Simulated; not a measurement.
# B3SiTb2, a composed functional: a self-consistent calculation at fixed positions

Program: an electronic-structure code (development build), plane waves with its own PAW datasets. The cell is a crystal's, with a point defect. It was generated, and needn't be a real material.

## Input

Lengths are in Å, energies in eV and positions fractional. Keys for the starting density, mixing and convergence are left out.

```yaml
crystal:
  lattice:
    - [5.001885, 2.89471, 0.005022]
    - [-1.666348, 2.893071, 0.000571]
    - [0.002625, 0.002294, 3.941788]
  atoms:
    - { symbol: B, position: [0.172148, 0.508569, 0.548647] }
    - { symbol: B, position: [0.640419, 0.993716, 0.465745] }
    - { symbol: B, position: [0.348523, 0.995005, 0.498549] }
    - { symbol: Si, position: [0.804628, 0.490449, 0.433004] }
    - { symbol: Tb, position: [0.017878, 0.980621, 0.023414] }
    - { symbol: Tb, position: [0.505199, 0.492096, 0.982851] }
kpoints:
  mp_grid: { grid: [3, 5, 5], shift: [0.5, 0.0, 0.0] }
magnetization:
  spin_polarized: false
scf:
  occupations: { method: fermi_dirac, width: 0.031 }
  lower_state_search: "off"
hamiltonian:
  pseudopotentials: { kind: paw }
  xc: { exchange: { rpbe: 0.42, b88: 0.58 }, correlation: pbe }
basis:
  ecutwfc: 420
```

## Result

- Free energy: -21031.6487 eV per cell, -3505.2748 eV per atom (its zero depends on the PAW datasets)
- Energy extrapolated to zero smearing: -21031.5890 eV per cell
- Valence electrons: 51
- k-points at the start of the run: 38
- Spin: not polarised

Electrons near each atom are the smooth valence density's integral over a sphere (radii in Å: B 1.15, Si 1.40, Tb 1.40). The spheres may overlap, only waves up to 11 Å⁻¹ are summed, and the values aren't ionic charges.

| Atom | Electrons |
|---|---|
| B 1 | 2.84 |
| B 2 | 3.34 |
| B 3 | 2.99 |
| Si 4 | 4.33 |
| Tb 5 | 17.17 |
| Tb 6 | 17.23 |

Long-wave Fourier components of the smooth valence density, as its integral over the cell times exp(-iG·r), in electrons:

| h k l | d, Å | Re | Im |
|---|---|---|---|
| 1 0 0 | 5.779 | -0.98 | -0.83 |
| 0 0 1 | 3.942 | 20.2 | -1.24 |
| 0 1 0 | 3.339 | 0.10 | 1.03 |
| 1 0 1 | 3.259 | 1.74 | -3.63 |
| 1 0 -1 | 3.254 | -0.32 | 2.15 |
| 1 1 0 | 2.893 | 20.0 | 0.45 |
| 2 0 0 | 2.889 | 20.0 | -3.84 |
| 1 -1 0 | 2.888 | 19.4 | -3.32 |
| 0 1 1 | 2.548 | -0.52 | -2.24 |
| 0 1 -1 | 2.547 | -0.94 | 3.46 |
| 1 1 1 | 2.334 | 19.4 | -0.40 |
| 2 0 1 | 2.332 | 19.1 | -2.38 |
| 1 1 -1 | 2.331 | 20.0 | 0.18 |
| 1 -1 1 | 2.330 | 19.0 | -3.52 |

This state isn't known to be the ground state.
